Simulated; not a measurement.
# Fe2K2S4, a composed functional: a self-consistent calculation at fixed positions

Program: an electronic-structure code (development build), plane waves with its own PAW datasets. The cell matches entry 1008338 of the Crystallography Open Database, at 1.048 times its volume per atom.

## Input

Lengths are in Å, energies in eV and positions fractional. Keys for the starting density, mixing and convergence are left out.

```yaml
crystal:
  lattice:
    - [3.597581, 5.740183, 0.0]
    - [3.597581, -5.740183, 0.0]
    - [2.158264, 0.0, -5.035618]
  atoms:
    - { symbol: Fe, position: [0.99668, 0.00332, 0.75] }
    - { symbol: Fe, position: [0.00332, 0.99668, 0.25] }
    - { symbol: K, position: [0.3572, 0.6428, 0.75] }
    - { symbol: K, position: [0.6428, 0.3572, 0.25] }
    - { symbol: S, position: [0.3058, 0.0862, 0.8932] }
    - { symbol: S, position: [0.9138, 0.6942, 0.6068] }
    - { symbol: S, position: [0.6942, 0.9138, 0.1068] }
    - { symbol: S, position: [0.0862, 0.3058, 0.3932] }
kpoints:
  mp_grid: { grid: [2, 2, 2], shift: [0, 0, 0] }
magnetization:
  spin_polarized: false
scf:
  occupations: { method: fermi_dirac, width: 0.0134 }
hamiltonian:
  pseudopotentials: { kind: paw }
  xc:
    exchange: pbe
    correlation: pbe
    exx: { coeff: 0.375, omega: 0.275 }
basis:
  ecutwfc: 420
```

## Result

The hybrid ran on the mesh above. Its free energy and density were then corrected to a 3×3×4 mesh, by adding the change that a PBE run showed between the two meshes.

- Free energy: -15646.3445 eV per cell, -1955.7931 eV per atom (its zero depends on the PAW datasets)
- Valence electrons: 74
- k-points at the start of the run: 6
- Spin: not polarised

Electrons near each atom are the smooth valence density's integral over a sphere (radii in Å: Fe 1.40, K 1.40, S 1.32). The spheres may overlap, only waves up to 11 Å⁻¹ are summed, and the values aren't ionic charges.

| Atom | Electrons |
|---|---|
| Fe 1 | 15.88 |
| Fe 2 | 15.88 |
| K 3 | 7.81 |
| K 4 | 7.81 |
| S 5 | 5.30 |
| S 6 | 5.30 |
| S 7 | 5.30 |
| S 8 | 5.30 |

Long-wave Fourier components of the smooth valence density, as its integral over the cell times exp(-iG·r), in electrons:

| h k l | d, Å | Re | Im |
|---|---|---|---|
| 1 -1 0 | 5.740 | 29.2 | 0.00 |
| 0 1 0 | 5.731 | 24.6 | 0.00 |
| 1 0 0 | 5.731 | 24.6 | 0.00 |
| 0 1 1 | 4.651 | -4.03 | 0.00 |
| 1 0 1 | 4.651 | 4.03 | 0.00 |
| 1 -1 1 | 3.785 | -3.93 | 0.00 |
| 1 -1 -1 | 3.785 | 3.93 | 0.00 |
| 1 -2 0 | 3.312 | 31.7 | 0.00 |
| 2 -1 0 | 3.312 | 31.7 | 0.00 |
| 1 1 0 | 3.307 | 25.5 | 0.00 |
| 0 1 -1 | 3.269 | 15.2 | 0.00 |
| 1 0 -1 | 3.269 | -15.2 | 0.00 |
| 1 -2 -1 | 3.058 | 1.98 | 0.00 |
| 2 -1 1 | 3.058 | -1.98 | 0.00 |

This state isn't known to be the ground state.
